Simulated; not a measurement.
# Se4Au2O10, PBEsol: a self-consistent calculation at fixed positions

Program: an electronic-structure code (development build), plane waves with its own PAW datasets. The cell is a known structure type with other elements put in, at an estimated volume, with no exact symmetry. It was generated, and needn't be a real material.

## Input

Lengths are in Å, energies in eV and positions fractional. Keys for the starting density, mixing and convergence are left out.

```yaml
crystal:
  lattice:
    - [0.06105501, 5.56771527, 0.01635431]
    - [6.06790636, -2.71676606, 0.02994421]
    - [2.16992327, 0.00415511, -6.75612996]
  atoms:
    - { symbol: Se, position: [0.437068, 0.713286, 0.308943] }
    - { symbol: Se, position: [0.73511, 0.270646, 0.180618] }
    - { symbol: Se, position: [0.573086, 0.308252, 0.678659] }
    - { symbol: Se, position: [0.290983, 0.713974, 0.795655] }
    - { symbol: Au, position: [0.026006, 0.004291, 0.51841] }
    - { symbol: Au, position: [6.8e-05, 0.990022, 0.011276] }
    - { symbol: O, position: [0.636271, 0.73664, 0.511615] }
    - { symbol: O, position: [0.873972, 0.25726, 0.985599] }
    - { symbol: O, position: [0.330492, 0.250352, 0.488554] }
    - { symbol: O, position: [0.07404, 0.741603, 0.991998] }
    - { symbol: O, position: [0.450492, 0.015764, 0.22475] }
    - { symbol: O, position: [0.55616, 0.005873, 0.762049] }
    - { symbol: O, position: [0.640082, 0.756498, 0.119495] }
    - { symbol: O, position: [0.925981, 0.261652, 0.363081] }
    - { symbol: O, position: [0.363655, 0.263999, 0.860186] }
    - { symbol: O, position: [0.090784, 0.756675, 0.613841] }
kpoints:
  mp_grid: { grid: [4, 3, 3], shift: [0.0, 0.0, 0.0] }
magnetization:
  spin_polarized: false
scf:
  occupations: { method: gaussian, width: 0.1593 }
  lower_state_search: "off"
hamiltonian:
  pseudopotentials: { kind: paw }
  xc: pbesol
basis:
  ecutwfc: 420
```

## Result

- Free energy: -53298.7037 eV per cell, -3331.1690 eV per atom (its zero depends on the PAW datasets)
- Energy extrapolated to zero smearing: -53298.6858 eV per cell
- Valence electrons: 162
- k-points at the start of the run: 19
- Spin: not polarised

Electrons near each atom are the smooth valence density's integral over a sphere (radii in Å: Se 1.40, Au 1.40, O 0.95). The spheres may overlap, only waves up to 11 Å⁻¹ are summed, and the values aren't ionic charges.

| Atom | Electrons |
|---|---|
| Se 1 | 16.14 |
| Se 2 | 17.01 |
| Se 3 | 16.07 |
| Se 4 | 15.64 |
| Au 5 | 18.75 |
| Au 6 | 18.23 |
| O 7 | 5.60 |
| O 8 | 5.82 |
| O 9 | 5.76 |
| O 10 | 5.66 |
| O 11 | 5.74 |
| O 12 | 5.65 |
| O 13 | 5.83 |
| O 14 | 5.77 |
| O 15 | 5.80 |
| O 16 | 5.87 |

Long-wave Fourier components of the smooth valence density, as its integral over the cell times exp(-iG·r), in electrons:

| h k l | d, Å | Re | Im |
|---|---|---|---|
| 0 0 1 | 6.769 | 0.00 | 1.82 |
| 0 1 0 | 5.817 | 29.2 | 0.13 |
| 0 1 1 | 5.260 | 1.13 | -1.99 |
| 1 0 0 | 5.066 | -3.27 | -0.82 |
| 1 -1 0 | 4.978 | -2.04 | -0.60 |
| 1 0 1 | 4.325 | 29.1 | 5.20 |
| 1 -1 -1 | 4.293 | -35.6 | -0.52 |
| 0 1 -1 | 3.875 | 4.19 | 1.94 |
| 1 0 -1 | 3.832 | -8.29 | 7.29 |
| 1 -1 1 | 3.777 | 7.33 | 3.61 |
| 0 1 2 | 3.402 | 12.7 | -5.31 |
| 0 0 2 | 3.385 | 1.69 | -7.94 |
| 1 1 1 | 3.228 | -21.8 | 8.10 |
| 1 1 0 | 3.216 | 47.7 | -3.13 |

This state isn't known to be the ground state.
